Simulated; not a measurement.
# Sr2Fe2O4, a composed functional: a self-consistent calculation at fixed positions

Program: an electronic-structure code (development build), plane waves with its own PAW datasets. The cell is strained, with displaced atoms. It was generated, and needn't be a real material.

## Input

Lengths are in Å, energies in eV and positions fractional. Keys for the starting density, mixing and convergence are left out.

```yaml
crystal:
  lattice:
    - [4.072084, 0.00786, -0.006324]
    - [0.002354, 3.871045, 3.431728]
    - [-0.013365, -3.984228, 3.561727]
  atoms:
    - { symbol: Sr, position: [0.48897, 0.481946, 0.009124] }
    - { symbol: Sr, position: [0.444885, 0.969985, 0.471636] }
    - { symbol: Fe, position: [0.971018, 0.003308, 0.022423] }
    - { symbol: Fe, position: [0.046111, 0.502812, 0.490834] }
    - { symbol: O, position: [0.572201, 0.037772, 0.019272] }
    - { symbol: O, position: [0.433527, 0.484866, 0.525944] }
    - { symbol: O, position: [0.983269, 0.758313, 0.253525] }
    - { symbol: O, position: [0.952648, 0.23407, 0.742389] }
kpoints:
  mp_grid: { grid: [5, 4, 4], shift: [0.0, 0.5, 0.0] }
magnetization:
  spin_polarized: false
scf:
  occupations: { method: fermi_dirac, width: 0.0139 }
  lower_state_search: "off"
hamiltonian:
  pseudopotentials: { kind: paw }
  xc: { exchange: { b88: 0.75, pbe: 0.25 }, correlation: pbe }
basis:
  ecutwfc: 420
```

## Result

- Free energy: -18354.6725 eV per cell, -2294.3341 eV per atom (its zero depends on the PAW datasets)
- Energy extrapolated to zero smearing: -18354.6672 eV per cell
- Valence electrons: 76
- k-points at the start of the run: 40
- Spin: not polarised

Electrons near each atom are the smooth valence density's integral over a sphere (radii in Å: Sr 1.40, Fe 1.40, O 0.95). The spheres may overlap, only waves up to 11 Å⁻¹ are summed, and the values aren't ionic charges.

| Atom | Electrons |
|---|---|
| Sr 1 | 8.14 |
| Sr 2 | 8.16 |
| Fe 3 | 16.75 |
| Fe 4 | 16.76 |
| O 5 | 5.78 |
| O 6 | 5.81 |
| O 7 | 5.69 |
| O 8 | 5.58 |

Long-wave Fourier components of the smooth valence density, as its integral over the cell times exp(-iG·r), in electrons:

| h k l | d, Å | Re | Im |
|---|---|---|---|
| 0 0 1 | 5.308 | -0.37 | -4.27 |
| 0 1 0 | 5.138 | 0.65 | -1.37 |
| 1 0 0 | 4.072 | 14.0 | -1.71 |
| 0 1 -1 | 3.926 | 13.3 | 0.07 |
| 0 1 1 | 3.495 | 32.7 | -5.48 |
| 1 0 -1 | 3.239 | 0.13 | 12.3 |
| 1 0 1 | 3.223 | -1.02 | 9.21 |
| 1 1 0 | 3.192 | 3.03 | 9.47 |
| 1 -1 0 | 3.191 | -0.10 | 7.02 |
| 1 1 -1 | 2.832 | 13.8 | -0.33 |
| 1 -1 1 | 2.821 | 13.5 | -1.59 |
| 1 -1 -1 | 2.656 | 28.1 | -0.08 |
| 0 0 2 | 2.654 | 27.8 | -3.32 |
| 1 1 1 | 2.648 | 28.6 | 4.15 |

This state isn't known to be the ground state.
